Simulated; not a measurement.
# KFBr3, HSE06: a self-consistent calculation at fixed positions

Program: an electronic-structure code (development build), plane waves with its own PAW datasets. The cell is a known structure type with other elements put in, then strained and with its atoms displaced. It was generated, and needn't be a real material.

## Input

Lengths are in Å, energies in eV and positions fractional. Keys for the starting density, mixing and convergence are left out.

```yaml
crystal:
  lattice:
    - [3.57767, 2.025161, 3.804494]
    - [-3.634438, 1.986703, 3.875483]
    - [-0.06169, -4.232845, 3.954676]
  atoms:
    - { symbol: K, position: [0.992493, 0.992658, 0.003975] }
    - { symbol: F, position: [0.410924, 0.4142, 0.393559] }
    - { symbol: Br, position: [0.56648, 0.177866, 0.567906] }
    - { symbol: Br, position: [0.590328, 0.553157, 0.153459] }
    - { symbol: Br, position: [0.168901, 0.563999, 0.565365] }
kpoints:
  mp_grid: { grid: [2, 2, 2], shift: [0, 0, 0] }
magnetization:
  spin_polarized: false
scf:
  occupations: { method: fermi_dirac, width: 0.0583 }
hamiltonian:
  pseudopotentials: { kind: paw }
  xc: hse06
basis:
  ecutwfc: 420
```

## Result

The hybrid ran on the mesh above. Its free energy and density were then corrected to a 4×4×3 mesh, by adding the change that a PBE run showed between the two meshes.

- Free energy: -10692.9690 eV per cell, -2138.5938 eV per atom (its zero depends on the PAW datasets)
- Valence electrons: 37
- k-points at the start of the run: 8
- Spin: not polarised

Electrons near each atom are the smooth valence density's integral over a sphere (radii in Å: K 1.40, F 0.96, Br 1.40). The spheres may overlap, only waves up to 11 Å⁻¹ are summed, and the values aren't ionic charges.

| Atom | Electrons |
|---|---|
| K 1 | 7.78 |
| F 2 | 7.17 |
| Br 3 | 6.75 |
| Br 4 | 6.78 |
| Br 5 | 6.67 |

Long-wave Fourier components of the smooth valence density, as its integral over the cell times exp(-iG·r), in electrons:

| h k l | d, Å | Re | Im |
|---|---|---|---|
| 0 0 1 | 5.582 | -4.67 | -3.96 |
| 0 1 0 | 5.478 | -5.93 | -3.74 |
| 1 0 0 | 5.438 | -4.96 | -2.51 |
| 0 1 1 | 4.341 | 10.3 | 11.2 |
| 1 0 1 | 4.249 | 10.7 | 11.2 |
| 1 1 0 | 4.175 | 11.0 | 11.1 |
| 1 1 1 | 3.876 | 3.27 | -16.7 |
| 1 0 -1 | 3.617 | 8.46 | 0.69 |
| 1 -1 0 | 3.605 | 8.96 | -0.85 |
| 0 1 -1 | 3.586 | 8.97 | -0.09 |
| 1 -1 -1 | 3.054 | 7.37 | 7.02 |
| 1 -1 1 | 3.003 | 6.35 | -7.62 |
| 1 1 -1 | 2.984 | 5.89 | -6.22 |
| 0 0 2 | 2.791 | 8.18 | -1.28 |

This state isn't known to be the ground state.
